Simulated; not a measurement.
# CoGa6La2, LDA: a self-consistent calculation at fixed positions

Program: an electronic-structure code (development build), plane waves with its own PAW datasets. The cell is a known structure type with other elements put in, then strained and with its atoms displaced. It was generated, and needn't be a real material.

## Input

Lengths are in Å, energies in eV and positions fractional. Keys for the starting density, mixing and convergence are left out.

```yaml
crystal:
  lattice:
    - [-0.000337, 4.318494, 4.30596]
    - [4.29712, 0.00331, 4.302312]
    - [4.291875, 4.309601, 0.008555]
  atoms:
    - { symbol: Co, position: [0.550822, 0.479946, 0.478013] }
    - { symbol: Ga, position: [0.814433, 0.171775, 0.227173] }
    - { symbol: Ga, position: [0.25992, 0.763839, 0.268851] }
    - { symbol: Ga, position: [0.194542, 0.792682, 0.775862] }
    - { symbol: Ga, position: [0.813647, 0.180526, 0.781179] }
    - { symbol: Ga, position: [0.230005, 0.216922, 0.76535] }
    - { symbol: Ga, position: [0.793853, 0.774924, 0.215502] }
    - { symbol: La, position: [0.285622, 0.256568, 0.222131] }
    - { symbol: La, position: [0.762925, 0.80912, 0.726958] }
kpoints:
  mp_grid: { grid: [4, 4, 4], shift: [0.5, 0.5, 0.0] }
magnetization:
  spin_polarized: false
scf:
  occupations: { method: cold, width: 0.1192 }
  lower_state_search: "off"
hamiltonian:
  pseudopotentials: { kind: paw }
  xc: lda
basis:
  ecutwfc: 420
```

## Result

- Free energy: -39460.2097 eV per cell, -4384.4677 eV per atom (its zero depends on the PAW datasets)
- Energy extrapolated to zero smearing: -39460.2111 eV per cell
- Valence electrons: 117
- k-points at the start of the run: 32
- Spin: not polarised

Electrons near each atom are the smooth valence density's integral over a sphere (radii in Å: Co 1.39, Ga 1.40, La 1.40). The spheres may overlap, only waves up to 11 Å⁻¹ are summed, and the values aren't ionic charges.

| Atom | Electrons |
|---|---|
| Co 1 | 16.95 |
| Ga 2 | 12.39 |
| Ga 3 | 12.33 |
| Ga 4 | 12.38 |
| Ga 5 | 12.51 |
| Ga 6 | 12.25 |
| Ga 7 | 12.42 |
| La 8 | 8.44 |
| La 9 | 8.50 |

Long-wave Fourier components of the smooth valence density, as its integral over the cell times exp(-iG·r), in electrons:

| h k l | d, Å | Re | Im |
|---|---|---|---|
| 1 0 0 | 4.973 | 0.90 | 3.56 |
| 1 1 1 | 4.972 | -9.48 | 1.73 |
| 0 1 0 | 4.967 | 5.38 | -0.37 |
| 0 0 1 | 4.959 | -7.08 | -1.98 |
| 1 0 1 | 4.312 | 24.2 | 4.06 |
| 1 1 0 | 4.300 | 25.0 | 3.35 |
| 0 1 1 | 4.295 | 25.1 | 4.78 |
| 2 1 1 | 3.049 | 4.27 | 2.25 |
| 1 -1 0 | 3.045 | 9.22 | 1.55 |
| 1 1 2 | 3.041 | 4.43 | 7.58 |
| 0 1 -1 | 3.041 | 4.17 | -6.05 |
| 1 2 1 | 3.040 | 4.99 | -6.41 |
| 1 0 -1 | 3.037 | 4.42 | -6.90 |
| 2 0 1 | 2.602 | -1.06 | 8.04 |

This state isn't known to be the ground state.
